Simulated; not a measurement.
# P2K4Be, PBE: a self-consistent calculation at fixed positions

Program: an electronic-structure code (development build), plane waves with its own PAW datasets. The cell matches entry 8104383 of the Crystallography Open Database, at 1.048 times its volume per atom.

## Input

Lengths are in Å, energies in eV and positions fractional. Keys for the starting density, mixing and convergence are left out.

```yaml
crystal:
  lattice:
    - [5.676743, 0.0, 0.0]
    - [-2.838372, 4.916204, 0.0]
    - [0.0, -3.277466, 8.510371]
  atoms:
    - { symbol: P, position: [0.07885, 0.1577, 0.23655] }
    - { symbol: P, position: [0.92115, 0.8423, 0.76345] }
    - { symbol: K, position: [0.37662, 0.75324, 0.12986] }
    - { symbol: K, position: [0.62338, 0.24676, 0.87014] }
    - { symbol: K, position: [0.20862, 0.41724, 0.62586] }
    - { symbol: K, position: [0.79138, 0.58276, 0.37414] }
    - { symbol: Be, position: [0.0, 0.0, 0.0] }
kpoints:
  mp_grid: { grid: [4, 4, 2], shift: [0.0, 0.5, 0.5] }
magnetization:
  spin_polarized: false
scf:
  occupations: { method: fermi_dirac }
  lower_state_search: "off"
hamiltonian:
  pseudopotentials: { kind: paw }
  xc: pbe
basis:
  ecutwfc: 420
```

## Result

- Free energy: -7758.0141 eV per cell, -1108.2877 eV per atom (its zero depends on the PAW datasets)
- Energy extrapolated to zero smearing: -7758.0138 eV per cell
- Valence electrons: 48
- k-points at the start of the run: 10
- Spin: not polarised

Electrons near each atom are the smooth valence density's integral over a sphere (radii in Å: P 1.39, K 1.40, Be 1.31). The spheres may overlap, only waves up to 11 Å⁻¹ are summed, and the values aren't ionic charges.

| Atom | Electrons |
|---|---|
| P 1 | 4.42 |
| P 2 | 4.42 |
| K 3 | 7.83 |
| K 4 | 7.83 |
| K 5 | 7.83 |
| K 6 | 7.83 |
| Be 7 | 2.10 |

Long-wave Fourier components of the smooth valence density, as its integral over the cell times exp(-iG·r), in electrons:

| h k l | d, Å | Re | Im |
|---|---|---|---|
| 0 0 1 | 8.510 | 2.24 | 0.00 |
| 0 1 -1 | 4.827 | 1.51 | 0.00 |
| 1 0 0 | 4.827 | 1.51 | 0.00 |
| 1 -1 0 | 4.827 | 1.51 | 0.00 |
| 0 1 0 | 4.588 | -6.33 | 0.00 |
| 1 0 -1 | 4.588 | -6.33 | 0.00 |
| 1 -1 1 | 4.588 | -6.33 | 0.00 |
| 0 0 2 | 4.255 | -6.53 | 0.00 |
| 0 1 -2 | 3.895 | -7.49 | 0.00 |
| 1 0 1 | 3.895 | -7.49 | 0.00 |
| 1 -1 -1 | 3.895 | -7.49 | 0.00 |
| 0 1 1 | 3.542 | 16.5 | 0.00 |
| 1 0 -2 | 3.542 | 16.5 | 0.00 |
| 1 -1 2 | 3.542 | 16.5 | 0.00 |

This state isn't known to be the ground state.
